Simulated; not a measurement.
# PdRb2Br5, a composed functional: a self-consistent calculation at fixed positions

Program: an electronic-structure code (development build), plane waves with its own PAW datasets. The cell is a crystal's, with a point defect. It was generated, and needn't be a real material.

## Input

Lengths are in Å, energies in eV and positions fractional. Keys for the starting density, mixing and convergence are left out.

```yaml
crystal:
  lattice:
    - [0.07356, 4.928981, 5.097456]
    - [5.418189, 0.012701, 5.158315]
    - [5.352378, 4.924029, 0.078512]
  atoms:
    - { symbol: Pd, position: [0.002494, 0.989638, 0.004913] }
    - { symbol: Rb, position: [0.237088, 0.250712, 0.264318] }
    - { symbol: Rb, position: [0.7379, 0.765526, 0.744995] }
    - { symbol: Br, position: [0.762237, 0.254817, 0.25089] }
    - { symbol: Br, position: [0.279874, 0.766989, 0.223819] }
    - { symbol: Br, position: [0.270838, 0.731348, 0.768596] }
    - { symbol: Br, position: [0.763349, 0.245673, 0.760357] }
    - { symbol: Br, position: [0.735998, 0.744394, 0.277318] }
kpoints:
  mp_grid: { grid: [3, 3, 3], shift: [0.0, 0.0, 0.0] }
magnetization:
  spin_polarized: false
scf:
  occupations: { method: fermi_dirac }
  lower_state_search: "off"
hamiltonian:
  pseudopotentials: { kind: paw }
  xc: { exchange: pbe, correlation: lda }
basis:
  ecutwfc: 420
```

## Result

- Free energy: -27766.5310 eV per cell, -3470.8164 eV per atom (its zero depends on the PAW datasets)
- Energy extrapolated to zero smearing: -27766.4794 eV per cell
- Valence electrons: 71
- k-points at the start of the run: 14
- Spin: not polarised

Electrons near each atom are the smooth valence density's integral over a sphere (radii in Å: Pd 1.40, Rb 1.40, Br 1.40). The spheres may overlap, only waves up to 11 Å⁻¹ are summed, and the values aren't ionic charges.

| Atom | Electrons |
|---|---|
| Pd 1 | 17.19 |
| Rb 2 | 7.45 |
| Rb 3 | 7.46 |
| Br 4 | 6.05 |
| Br 5 | 6.11 |
| Br 6 | 6.06 |
| Br 7 | 6.15 |
| Br 8 | 6.03 |

Long-wave Fourier components of the smooth valence density, as its integral over the cell times exp(-iG·r), in electrons:

| h k l | d, Å | Re | Im |
|---|---|---|---|
| 1 1 1 | 5.961 | 16.3 | 5.94 |
| 0 1 0 | 5.941 | 16.2 | 6.61 |
| 1 0 0 | 5.854 | 14.5 | 5.50 |
| 0 0 1 | 5.846 | 15.9 | -6.04 |
| 0 1 1 | 5.347 | 7.18 | 1.17 |
| 1 1 0 | 5.087 | 17.6 | -2.67 |
| 1 0 1 | 4.920 | 7.03 | -2.55 |
| 1 2 1 | 3.736 | 19.6 | 0.00 |
| 1 0 -1 | 3.638 | 19.3 | -0.73 |
| 1 1 2 | 3.623 | 11.8 | 0.67 |
| 1 -1 0 | 3.618 | 11.7 | 2.34 |
| 2 1 1 | 3.543 | 19.2 | 1.02 |
| 0 1 -1 | 3.530 | 19.1 | 1.71 |
| 1 2 2 | 3.210 | 12.8 | 3.75 |

This state isn't known to be the ground state.
